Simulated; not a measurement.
# In2Sb4S8Br2, a composed functional: a self-consistent calculation at fixed positions

Program: an electronic-structure code (development build), plane waves with its own PAW datasets. The cell is a known structure type with other elements put in, at an estimated volume, with no exact symmetry. It was generated, and needn't be a real material.

## Input

Lengths are in Å, energies in eV and positions fractional. Keys for the starting density, mixing and convergence are left out.

```yaml
crystal:
  lattice:
    - [-0.00898234, 3.83636435, -0.00966525]
    - [10.05022833, -1.94161519, 0.03225969]
    - [-4.42597693, 1.95388858, -10.03231487]
  atoms:
    - { symbol: In, position: [0.297061, 0.114814, 0.430308] }
    - { symbol: In, position: [0.696042, 0.909936, 0.570082] }
    - { symbol: Sb, position: [0.039783, 0.316872, 0.227109] }
    - { symbol: Sb, position: [0.941555, 0.682944, 0.781224] }
    - { symbol: Sb, position: [0.697461, 0.31118, 0.913516] }
    - { symbol: Sb, position: [0.340184, 0.671396, 0.074058] }
    - { symbol: S, position: [0.209352, 0.075047, 0.662169] }
    - { symbol: S, position: [0.75968, 0.91379, 0.348042] }
    - { symbol: S, position: [0.305497, 0.504639, 0.874634] }
    - { symbol: S, position: [0.669788, 0.483775, 0.124589] }
    - { symbol: S, position: [0.082109, 0.16284, 0.973274] }
    - { symbol: S, position: [0.907282, 0.816305, 0.014091] }
    - { symbol: S, position: [0.495213, 0.156539, 0.230116] }
    - { symbol: S, position: [0.516868, 0.875402, 0.786815] }
    - { symbol: Br, position: [0.884182, 0.303584, 0.506628] }
    - { symbol: Br, position: [0.098445, 0.67314, 0.473221] }
kpoints:
  mp_grid: { grid: [5, 2, 2], shift: [0.5, 0.0, 0.0] }
magnetization:
  spin_polarized: false
scf:
  occupations: { method: fermi_dirac }
  lower_state_search: "off"
hamiltonian:
  pseudopotentials: { kind: paw }
  xc:
    exchange: { pbe: { weight: 1.0, kappa: 1.299, mu: 0.1485 } }
    correlation: pbesol
basis:
  ecutwfc: 420
```

## Result

- Free energy: -49482.3376 eV per cell, -3092.6461 eV per atom (its zero depends on the PAW datasets)
- Energy extrapolated to zero smearing: -49482.3374 eV per cell
- Valence electrons: 148
- k-points at the start of the run: 12
- Spin: not polarised

Electrons near each atom are the smooth valence density's integral over a sphere (radii in Å: In 1.40, Sb 1.40, S 1.32, Br 1.40). The spheres may overlap, only waves up to 11 Å⁻¹ are summed, and the values aren't ionic charges.

| Atom | Electrons |
|---|---|
| In 1 | 11.54 |
| In 2 | 11.57 |
| Sb 3 | 12.99 |
| Sb 4 | 12.97 |
| Sb 5 | 13.10 |
| Sb 6 | 13.23 |
| S 7 | 5.37 |
| S 8 | 5.30 |
| S 9 | 5.54 |
| S 10 | 5.44 |
| S 11 | 5.23 |
| S 12 | 5.38 |
| S 13 | 5.44 |
| S 14 | 5.21 |
| Br 15 | 6.19 |
| Br 16 | 6.07 |

Long-wave Fourier components of the smooth valence density, as its integral over the cell times exp(-iG·r), in electrons:

| h k l | d, Å | Re | Im |
|---|---|---|---|
| 0 0 1 | 10.015 | 9.18 | 0.59 |
| 0 1 0 | 9.181 | 1.73 | -2.84 |
| 0 1 -1 | 8.769 | -10.5 | -0.19 |
| 0 1 1 | 5.711 | -46.7 | 4.32 |
| 0 1 -2 | 5.417 | -7.86 | 1.62 |
| 0 2 -1 | 5.015 | -15.0 | -2.92 |
| 0 0 2 | 5.008 | 10.1 | 5.21 |
| 0 2 0 | 4.590 | -24.3 | -2.88 |
| 0 2 -2 | 4.385 | -1.01 | 1.94 |
| 0 1 2 | 3.796 | 18.1 | 1.21 |
| 1 -1 1 | 3.753 | 9.03 | 0.20 |
| 1 0 0 | 3.743 | 8.58 | 2.72 |
| 0 2 1 | 3.649 | -14.3 | 1.45 |
| 0 1 -3 | 3.649 | -18.9 | 0.02 |

This state isn't known to be the ground state.
